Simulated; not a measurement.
# O2H2Li2, PBE: a self-consistent calculation at fixed positions

Program: an electronic-structure code (development build), plane waves with its own PAW datasets. The cell matches entry 9008958 of the Crystallography Open Database, at 1.044 times its volume per atom.

## Input

Lengths are in Å, energies in eV and positions fractional. Keys for the starting density, mixing and convergence are left out.

```yaml
crystal:
  lattice:
    - [3.597822, 0.0, 0.0]
    - [0.0, 3.597822, 0.0]
    - [0.0, 0.0, 4.397338]
  atoms:
    - { symbol: O, position: [0.0, 0.5, 0.1941] }
    - { symbol: O, position: [0.5, 0.0, 0.8059] }
    - { symbol: H, position: [0.0, 0.5, 0.4072] }
    - { symbol: H, position: [0.5, 0.0, 0.5928] }
    - { symbol: Li, position: [0.0, 0.0, 0.0] }
    - { symbol: Li, position: [0.5, 0.5, 0.0] }
kpoints:
  mp_grid: { grid: [5, 5, 4], shift: [0.0, 0.0, 0.5] }
magnetization:
  spin_polarized: false
scf:
  occupations: { method: fermi_dirac }
  lower_state_search: "off"
hamiltonian:
  pseudopotentials: { kind: paw }
  xc: pbe
basis:
  ecutwfc: 420
```

## Result

- Free energy: -1580.3357 eV per cell, -263.3893 eV per atom (its zero depends on the PAW datasets)
- Energy extrapolated to zero smearing: -1580.3357 eV per cell
- Valence electrons: 20
- k-points at the start of the run: 12
- Spin: not polarised

Electrons near each atom are the smooth valence density's integral over a sphere (radii in Å: O 0.95, H 0.66, Li 1.40). The spheres may overlap, only waves up to 11 Å⁻¹ are summed, and the values aren't ionic charges.

| Atom | Electrons |
|---|---|
| O 1 | 5.89 |
| O 2 | 5.89 |
| H 3 | 1.14 |
| H 4 | 1.14 |
| Li 5 | 3.55 |
| Li 6 | 3.55 |

Long-wave Fourier components of the smooth valence density, as its integral over the cell times exp(-iG·r), in electrons:

| h k l | d, Å | Re | Im |
|---|---|---|---|
| 0 0 1 | 4.397 | 7.16 | 0.00 |
| 0 1 1 | 2.785 | 0.00 | 8.80 |
| 0 1 -1 | 2.785 | 0.00 | -8.80 |
| 1 0 1 | 2.785 | 0.00 | -8.80 |
| 1 0 -1 | 2.785 | 0.00 | 8.80 |
| 1 1 0 | 2.544 | -5.40 | 0.00 |
| 1 -1 0 | 2.544 | -5.40 | 0.00 |
| 1 1 1 | 2.202 | 1.45 | 0.00 |
| 1 1 -1 | 2.202 | 1.45 | 0.00 |
| 1 -1 1 | 2.202 | 1.45 | 0.00 |
| 1 -1 -1 | 2.202 | 1.45 | 0.00 |
| 0 0 2 | 2.199 | -1.86 | 0.00 |
| 0 1 2 | 1.876 | 0.00 | 3.03 |
| 0 1 -2 | 1.876 | 0.00 | -3.03 |

This state isn't known to be the ground state.
